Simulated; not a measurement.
# Al2Ge8Na2, a composed functional: a self-consistent calculation at fixed positions

Program: an electronic-structure code (development build), plane waves with its own PAW datasets. The cell is a known structure type with other elements put in, then strained and with its atoms displaced. It was generated, and needn't be a real material.

## Input

Lengths are in Å, energies in eV and positions fractional. Keys for the starting density, mixing and convergence are left out.

```yaml
crystal:
  lattice:
    - [0.006971, 5.937077, -0.010044]
    - [5.936977, 0.006971, 0.001749]
    - [2.970034, 2.983165, -6.592387]
  atoms:
    - { symbol: Al, position: [0.883415, 0.63237, 0.742131] }
    - { symbol: Al, position: [0.128316, 0.382219, 0.24034] }
    - { symbol: Ge, position: [0.658758, 0.306286, 0.912446] }
    - { symbol: Ge, position: [0.809724, 0.436022, 0.408387] }
    - { symbol: Ge, position: [0.930439, 0.772117, 0.911198] }
    - { symbol: Ge, position: [0.278848, 0.161335, 0.412298] }
    - { symbol: Ge, position: [0.354191, 0.686317, 0.087893] }
    - { symbol: Ge, position: [0.198925, 0.571499, 0.580277] }
    - { symbol: Ge, position: [0.064781, 0.222246, 0.090117] }
    - { symbol: Ge, position: [0.726661, 0.847693, 0.581805] }
    - { symbol: Na, position: [0.378938, 0.129831, 0.749767] }
    - { symbol: Na, position: [0.632685, 0.881635, 0.247692] }
kpoints:
  mp_grid: { grid: [4, 4, 3], shift: [0.5, 0.0, 0.5] }
magnetization:
  spin_polarized: false
scf:
  occupations: { method: fermi_dirac }
  lower_state_search: "off"
hamiltonian:
  pseudopotentials: { kind: paw }
  xc: { exchange: slater, correlation: vwn5 }
basis:
  ecutwfc: 420
```

## Result

- Free energy: -37666.6923 eV per cell, -3138.8910 eV per atom (its zero depends on the PAW datasets)
- Energy extrapolated to zero smearing: -37666.5802 eV per cell
- Valence electrons: 136
- k-points at the start of the run: 24
- Spin: not polarised

Electrons near each atom are the smooth valence density's integral over a sphere (radii in Å: Al 1.40, Ge 1.40, Na 1.40). The spheres may overlap, only waves up to 11 Å⁻¹ are summed, and the values aren't ionic charges.

| Atom | Electrons |
|---|---|
| Al 1 | 4.53 |
| Al 2 | 4.62 |
| Ge 3 | 12.98 |
| Ge 4 | 13.01 |
| Ge 5 | 13.05 |
| Ge 6 | 12.99 |
| Ge 7 | 13.06 |
| Ge 8 | 13.02 |
| Ge 9 | 13.09 |
| Ge 10 | 13.03 |
| Na 11 | 8.47 |
| Na 12 | 8.51 |

Long-wave Fourier components of the smooth valence density, as its integral over the cell times exp(-iG·r), in electrons:

| h k l | d, Å | Re | Im |
|---|---|---|---|
| 0 0 1 | 6.588 | -0.39 | -1.31 |
| 1 0 1 | 5.420 | -4.39 | 0.74 |
| 0 1 0 | 5.414 | -5.31 | -0.28 |
| 0 1 1 | 5.412 | -4.93 | 0.00 |
| 1 0 0 | 5.406 | 4.20 | 1.05 |
| 1 1 1 | 4.203 | -0.62 | -0.94 |
| 1 -1 0 | 4.193 | 0.82 | 1.02 |
| 1 1 2 | 3.546 | 17.8 | -0.94 |
| 1 -1 1 | 3.542 | 19.1 | -0.30 |
| 1 1 0 | 3.540 | -18.8 | 1.46 |
| 1 0 2 | 3.537 | -9.38 | 0.29 |
| 1 -1 -1 | 3.533 | -20.5 | 0.67 |
| 0 1 -1 | 3.532 | 8.37 | -1.00 |
| 0 1 2 | 3.530 | 7.75 | 0.53 |

This state isn't known to be the ground state.
